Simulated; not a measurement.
# FeO3Ba, r2SCAN +U: a self-consistent calculation at fixed positions

Program: an electronic-structure code (development build), plane waves with its own PAW datasets. The cell is strained, with displaced atoms. It was generated, and needn't be a real material.

## Input

Lengths are in Å, energies in eV and positions fractional. Keys for the starting density, mixing and convergence are left out.

```yaml
crystal:
  lattice:
    - [3.983336, 0.003428, 0.036636]
    - [0.003428, 3.905963, 0.043681]
    - [0.036636, 0.043681, 4.006989]
  atoms:
    - { symbol: Fe, position: [0.476826, 0.511804, 0.516847] }
    - { symbol: O, position: [0.500782, 0.494324, 0.993166] }
    - { symbol: O, position: [0.000762, 0.494458, 0.4998] }
    - { symbol: O, position: [0.508948, 0.993862, 0.506717] }
    - { symbol: Ba, position: [0.005774, 0.00331, 0.026343] }
kpoints:
  mp_grid: { grid: [5, 5, 5], shift: [0.0, 0.5, 0.0] }
magnetization:
  spin_polarized: true
scf:
  occupations: { method: fermi_dirac, width: 0.065 }
hamiltonian:
  pseudopotentials: { kind: paw }
  xc: r2scan
  hubbard:
    projectors: all-electron-ortho-atomic
    sites: [{ species: Fe, l: d, u: 4.19, j: 0.69 }]
basis:
  ecutwfc: 500
```

## Result

- Free energy: -12157.3030 eV per cell, -2431.4606 eV per atom (its zero depends on the PAW datasets)
- Energy extrapolated to zero smearing: -12157.2945 eV per cell
- Valence electrons: 44
- k-points at the start of the run: 63
- Spin: collinear
- Total spin moment of the cell: about 4.0 μB

Electrons near each atom are the smooth valence density's integral over a sphere (radii in Å: Fe 1.40, O 0.95, Ba 1.40). The spheres may overlap, only waves up to 11 Å⁻¹ are summed, and the values aren't ionic charges. The spin moments are the program's own, from other spheres that don't overlap.

| Atom | Electrons | Spin moment, μB |
|---|---|---|
| Fe 1 | 16.06 | 3.60 |
| O 2 | 5.68 | 0.01 |
| O 3 | 5.69 | 0.02 |
| O 4 | 5.70 | 0.02 |
| Ba 5 | 7.45 | 0.00 |

Eigenvalues of the Hubbard occupation matrices (spin up; spin down):

- Fe 1 3d: 0.90 0.92 0.99 1.00 1.00; 0.14 0.15 0.15 0.26 0.27

Long-wave Fourier components of the smooth valence density, as its integral over the cell times exp(-iG·r), in electrons:

| h k l | d, Å | Re | Im |
|---|---|---|---|
| 0 0 1 | 4.006 | -12.5 | 0.92 |
| 1 0 0 | 3.983 | -12.4 | -1.75 |
| 0 1 0 | 3.905 | -12.5 | 0.67 |
| 1 0 1 | 2.851 | 9.39 | -0.77 |
| 0 1 1 | 2.828 | 9.20 | -2.68 |
| 1 0 -1 | 2.799 | 8.95 | 3.24 |
| 1 1 0 | 2.791 | 9.24 | 0.67 |
| 1 -1 0 | 2.787 | 9.03 | 2.71 |
| 0 1 -1 | 2.766 | 9.17 | 0.58 |
| 1 1 1 | 2.321 | 3.28 | 0.10 |
| 1 -1 -1 | 2.291 | 3.63 | -3.41 |
| 1 -1 1 | 2.284 | 3.16 | -2.00 |
| 1 1 -1 | 2.260 | 3.17 | -1.32 |
| 0 0 2 | 2.003 | 18.1 | -2.02 |

This state isn't known to be the ground state.
